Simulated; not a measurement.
# Rb2S2Na2, r2SCAN: a self-consistent calculation at fixed positions

Program: an electronic-structure code (development build), plane waves with its own PAW datasets. The cell is a known structure type with other elements put in, then strained and with its atoms displaced. It was generated, and needn't be a real material.

## Input

Lengths are in Å, energies in eV and positions fractional. Keys for the starting density, mixing and convergence are left out.

```yaml
crystal:
  lattice:
    - [4.823793, -0.006034, 0.001543]
    - [-0.006034, 4.789833, 0.010182]
    - [0.002501, 0.016501, 7.72704]
  atoms:
    - { symbol: Rb, position: [0.29076, 0.328066, 0.635643] }
    - { symbol: Rb, position: [0.731284, 0.661184, 0.378667] }
    - { symbol: S, position: [0.265878, 0.297997, 0.25521] }
    - { symbol: S, position: [0.68362, 0.80344, 0.788518] }
    - { symbol: Na, position: [0.742825, 0.267603, 0.015551] }
    - { symbol: Na, position: [0.268118, 0.730376, 0.997304] }
kpoints:
  mp_grid: { grid: [4, 4, 3], shift: [0.0, 0.5, 0.5] }
magnetization:
  spin_polarized: false
scf:
  occupations: { method: gaussian, width: 0.0224 }
  lower_state_search: "off"
hamiltonian:
  pseudopotentials: { kind: paw }
  xc: r2scan
basis:
  ecutwfc: 500
```

## Result

- Free energy: -11351.5598 eV per cell, -1891.9266 eV per atom (its zero depends on the PAW datasets)
- Energy extrapolated to zero smearing: -11351.5598 eV per cell
- Valence electrons: 48
- k-points at the start of the run: 24
- Spin: not polarised

Electrons near each atom are the smooth valence density's integral over a sphere (radii in Å: Rb 1.40, S 1.32, Na 1.40). The spheres may overlap, only waves up to 11 Å⁻¹ are summed, and the values aren't ionic charges.

| Atom | Electrons |
|---|---|
| Rb 1 | 7.50 |
| Rb 2 | 7.50 |
| S 3 | 5.29 |
| S 4 | 5.28 |
| Na 5 | 8.23 |
| Na 6 | 8.29 |

Long-wave Fourier components of the smooth valence density, as the integral over the cell of the density times exp(-iG·r), in electrons:

| h k l | d, Å | Re | Im |
|---|---|---|---|
| 0 0 1 | 7.727 | 7.20 | -0.37 |
| 1 0 0 | 4.824 | -5.98 | -0.20 |
| 0 1 0 | 4.790 | -7.96 | -0.26 |
| 1 0 1 | 4.093 | 0.90 | -1.24 |
| 1 0 -1 | 4.091 | -1.23 | 2.43 |
| 0 1 1 | 4.079 | 1.09 | 3.57 |
| 0 1 -1 | 4.063 | 4.05 | -1.80 |
| 0 0 2 | 3.864 | 6.49 | 0.98 |
| 1 -1 0 | 3.403 | 1.06 | 2.56 |
| 1 1 0 | 3.395 | 0.33 | 0.90 |
| 1 -1 -1 | 3.117 | -15.0 | 1.42 |
| 1 1 1 | 3.112 | 14.7 | -1.20 |
| 1 -1 1 | 3.111 | -22.0 | 1.91 |
| 1 1 -1 | 3.104 | 20.2 | 0.29 |

This state isn't known to be the ground state.
